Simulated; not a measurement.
# Pb4O4H2Br2, PBE: a self-consistent calculation at fixed positions

Program: an electronic-structure code (development build), plane waves with its own PAW datasets. The cell is a known structure type with other elements put in, then strained and with its atoms displaced. It was generated, and needn't be a real material.

## Input

Lengths are in Å, energies in eV and positions fractional. Keys for the starting density, mixing and convergence are left out.

```yaml
crystal:
  lattice:
    - [-0.001506, 3.954179, -0.002938]
    - [6.618523, -1.979609, -0.003432]
    - [3.267572, 0.00519, -8.653445]
  atoms:
    - { symbol: Pb, position: [0.653373, 0.295737, 0.454659] }
    - { symbol: Pb, position: [0.337304, 0.700847, 0.53714] }
    - { symbol: Pb, position: [0.667169, 0.323754, 0.85744] }
    - { symbol: Pb, position: [0.337679, 0.682088, 0.137833] }
    - { symbol: O, position: [0.748336, 0.50431, 0.615787] }
    - { symbol: O, position: [0.243825, 0.509335, 0.382412] }
    - { symbol: O, position: [0.72761, 0.472631, 0.176073] }
    - { symbol: O, position: [0.262861, 0.519279, 0.828378] }
    - { symbol: H, position: [0.710437, 0.381807, 0.117844] }
    - { symbol: H, position: [0.30646, 0.615181, 0.886917] }
    - { symbol: Br, position: [0.503518, 0.988018, 0.764796] }
    - { symbol: Br, position: [0.496616, 0.009511, 0.23571] }
kpoints:
  mp_grid: { grid: [5, 3, 2], shift: [0.5, 0.5, 0.0] }
magnetization:
  spin_polarized: false
scf:
  occupations: { method: fermi_dirac, width: 0.0186 }
  lower_state_search: "off"
hamiltonian:
  pseudopotentials: { kind: paw }
  xc: pbe
basis:
  ecutwfc: 420
```

## Result

- Free energy: -55493.0980 eV per cell, -4624.4248 eV per atom (its zero depends on the PAW datasets)
- Energy extrapolated to zero smearing: -55493.0980 eV per cell
- Valence electrons: 96
- k-points at the start of the run: 16
- Spin: not polarised

Electrons near each atom are the smooth valence density's integral over a sphere (radii in Å: Pb 1.40, O 0.95, H 0.66, Br 1.40). The spheres may overlap, only waves up to 11 Å⁻¹ are summed, and the values aren't ionic charges.

| Atom | Electrons |
|---|---|
| Pb 1 | 11.97 |
| Pb 2 | 12.04 |
| Pb 3 | 12.12 |
| Pb 4 | 12.10 |
| O 5 | 5.68 |
| O 6 | 5.69 |
| O 7 | 5.87 |
| O 8 | 5.85 |
| H 9 | 1.13 |
| H 10 | 1.06 |
| Br 11 | 6.20 |
| Br 12 | 6.22 |

Long-wave Fourier components of the smooth valence density, as its integral over the cell times exp(-iG·r), in electrons:

| h k l | d, Å | Re | Im |
|---|---|---|---|
| 0 0 1 | 8.651 | -9.19 | -0.50 |
| 0 1 0 | 6.189 | -29.2 | 0.40 |
| 0 1 1 | 6.173 | 11.2 | -0.42 |
| 0 1 -1 | 4.357 | -3.11 | -0.08 |
| 0 1 2 | 4.339 | 16.9 | 0.49 |
| 0 0 2 | 4.325 | -0.29 | 0.98 |
| 1 -1 0 | 3.768 | -31.2 | -0.18 |
| 1 0 0 | 3.765 | -28.9 | -0.17 |
| 1 0 1 | 3.599 | -3.23 | 0.61 |
| 1 -1 -1 | 3.597 | -0.61 | -0.14 |
| 1 -1 1 | 3.328 | 7.38 | 1.06 |
| 1 0 -1 | 3.322 | 6.72 | -0.37 |
| 0 2 1 | 3.309 | -0.93 | 1.87 |
| 0 2 0 | 3.095 | 1.61 | -0.15 |

This state isn't known to be the ground state.
